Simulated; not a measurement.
# Tl2Be, PBE: a self-consistent calculation at fixed positions

Program: an electronic-structure code (development build), plane waves with its own PAW datasets. The cell is a known structure type with other elements put in, at an estimated volume. It was generated, and needn't be a real material.

## Input

Lengths are in Å, energies in eV and positions fractional. Keys for the starting density, mixing and convergence are left out.

```yaml
crystal:
  lattice:
    - [0.0, 3.096807, 3.096807]
    - [3.096807, 0.0, 3.096807]
    - [3.096807, 3.096807, 0.0]
  atoms:
    - { symbol: Tl, position: [0.25, 0.25, 0.25] }
    - { symbol: Tl, position: [0.75, 0.75, 0.75] }
    - { symbol: Be, position: [0.0, 0.0, 0.0] }
kpoints:
  mp_grid: { grid: [5, 5, 5], shift: [0.0, 0.0, 0.0] }
magnetization:
  spin_polarized: false
scf:
  occupations: { method: fermi_dirac }
  lower_state_search: "off"
hamiltonian:
  pseudopotentials: { kind: paw }
  xc: pbe
basis:
  ecutwfc: 420
```

## Result

- Free energy: -22979.2726 eV per cell, -7659.7575 eV per atom (its zero depends on the PAW datasets)
- Energy extrapolated to zero smearing: -22979.2602 eV per cell
- Valence electrons: 28
- k-points at the start of the run: 10
- Spin: not polarised

Electrons near each atom are the smooth valence density's integral over a sphere (radii in Å: Tl 1.40, Be 1.31). The spheres may overlap, only waves up to 11 Å⁻¹ are summed, and the values aren't ionic charges.

| Atom | Electrons |
|---|---|
| Tl 1 | 11.44 |
| Tl 2 | 11.44 |
| Be 3 | 1.75 |

Long-wave Fourier components of the smooth valence density, as its integral over the cell times exp(-iG·r), in electrons:

| h k l | d, Å | Re | Im |
|---|---|---|---|
| 0 1 0 | 3.576 | 0.81 | 0.00 |
| 1 0 0 | 3.576 | 0.81 | 0.00 |
| 0 0 1 | 3.576 | 0.81 | 0.00 |
| 1 1 1 | 3.576 | 0.81 | 0.00 |
| 0 1 1 | 3.097 | -13.7 | 0.00 |
| 1 0 1 | 3.097 | -13.7 | 0.00 |
| 1 1 0 | 3.097 | -13.7 | 0.00 |
| 0 1 -1 | 2.190 | 8.98 | 0.00 |
| 1 0 -1 | 2.190 | 8.98 | 0.00 |
| 1 1 2 | 2.190 | 8.98 | 0.00 |
| 1 2 1 | 2.190 | 8.98 | 0.00 |
| 1 -1 0 | 2.190 | 8.98 | 0.00 |
| 2 1 1 | 2.190 | 8.98 | 0.00 |
| 0 2 1 | 1.867 | -0.06 | 0.00 |

This state isn't known to be the ground state.
